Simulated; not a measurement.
# Ba2BiSbO6, a composed functional: a self-consistent calculation at fixed positions

Program: an electronic-structure code (development build), plane waves with its own PAW datasets. The cell is strained, with displaced atoms. It was generated, and needn't be a real material.

## Input

Lengths are in Å, energies in eV and positions fractional. Keys for the starting density, mixing and convergence are left out.

```yaml
crystal:
  lattice:
    - [-0.000461, 6.053541, -0.001304]
    - [3.039425, -3.027923, 4.274556]
    - [3.066661, 3.027458, -4.271278]
  atoms:
    - { symbol: Ba, position: [0.27733, 0.745367, 0.214619] }
    - { symbol: Ba, position: [0.756733, 0.244583, 0.752138] }
    - { symbol: Bi, position: [0.975872, 0.019932, 0.026255] }
    - { symbol: Sb, position: [0.488696, 0.48257, 0.485976] }
    - { symbol: O, position: [0.246415, 0.338596, 0.792991] }
    - { symbol: O, position: [0.742856, 0.681569, 0.185111] }
    - { symbol: O, position: [0.224223, 0.229171, 0.305765] }
    - { symbol: O, position: [0.317077, 0.746038, 0.691146] }
    - { symbol: O, position: [0.757613, 0.755951, 0.709237] }
    - { symbol: O, position: [0.736632, 0.25588, 0.291583] }
kpoints:
  mp_grid: { grid: [4, 4, 4], shift: [0.0, 0.0, 0.0] }
magnetization:
  spin_polarized: false
scf:
  occupations: { method: fermi_dirac }
  lower_state_search: "off"
hamiltonian:
  pseudopotentials: { kind: paw }
  xc: { exchange: { pbe: 0.33, slater: 0.67 }, correlation: lyp }
basis:
  ecutwfc: 420
```

## Result

- Free energy: -33357.7278 eV per cell, -3335.7728 eV per atom (its zero depends on the PAW datasets)
- Energy extrapolated to zero smearing: -33357.7277 eV per cell
- Valence electrons: 86
- k-points at the start of the run: 36
- Spin: not polarised

Electrons near each atom are the smooth valence density's integral over a sphere (radii in Å: Ba 1.40, Bi 1.40, Sb 1.40, O 0.95). The spheres may overlap, only waves up to 11 Å⁻¹ are summed, and the values aren't ionic charges.

| Atom | Electrons |
|---|---|
| Ba 1 | 7.36 |
| Ba 2 | 7.36 |
| Bi 3 | 12.89 |
| Sb 4 | 13.87 |
| O 5 | 5.68 |
| O 6 | 5.63 |
| O 7 | 5.70 |
| O 8 | 5.68 |
| O 9 | 5.60 |
| O 10 | 5.70 |

Long-wave Fourier components of the smooth valence density, as the integral over the cell of the density times exp(-iG·r), in electrons:

| h k l | d, Å | Re | Im |
|---|---|---|---|
| 0 0 1 | 4.974 | -2.07 | -2.32 |
| 0 1 0 | 4.962 | -5.03 | -2.16 |
| 1 -1 1 | 4.941 | -5.45 | 0.47 |
| 1 0 0 | 4.939 | -2.99 | 1.42 |
| 1 -1 0 | 4.299 | 19.8 | 6.66 |
| 1 0 1 | 4.299 | 20.1 | 1.33 |
| 0 1 -1 | 4.272 | 19.7 | 3.11 |
| 0 1 1 | 3.053 | 11.8 | 0.01 |
| 1 -1 2 | 3.034 | 15.8 | -0.60 |
| 1 0 -1 | 3.033 | 15.2 | 3.70 |
| 1 -2 1 | 3.028 | 15.6 | -0.57 |
| 1 1 0 | 3.027 | 15.3 | -1.02 |
| 2 -1 1 | 3.027 | 14.5 | 6.17 |
| 1 0 2 | 2.599 | 4.25 | -2.24 |

This state isn't known to be the ground state.
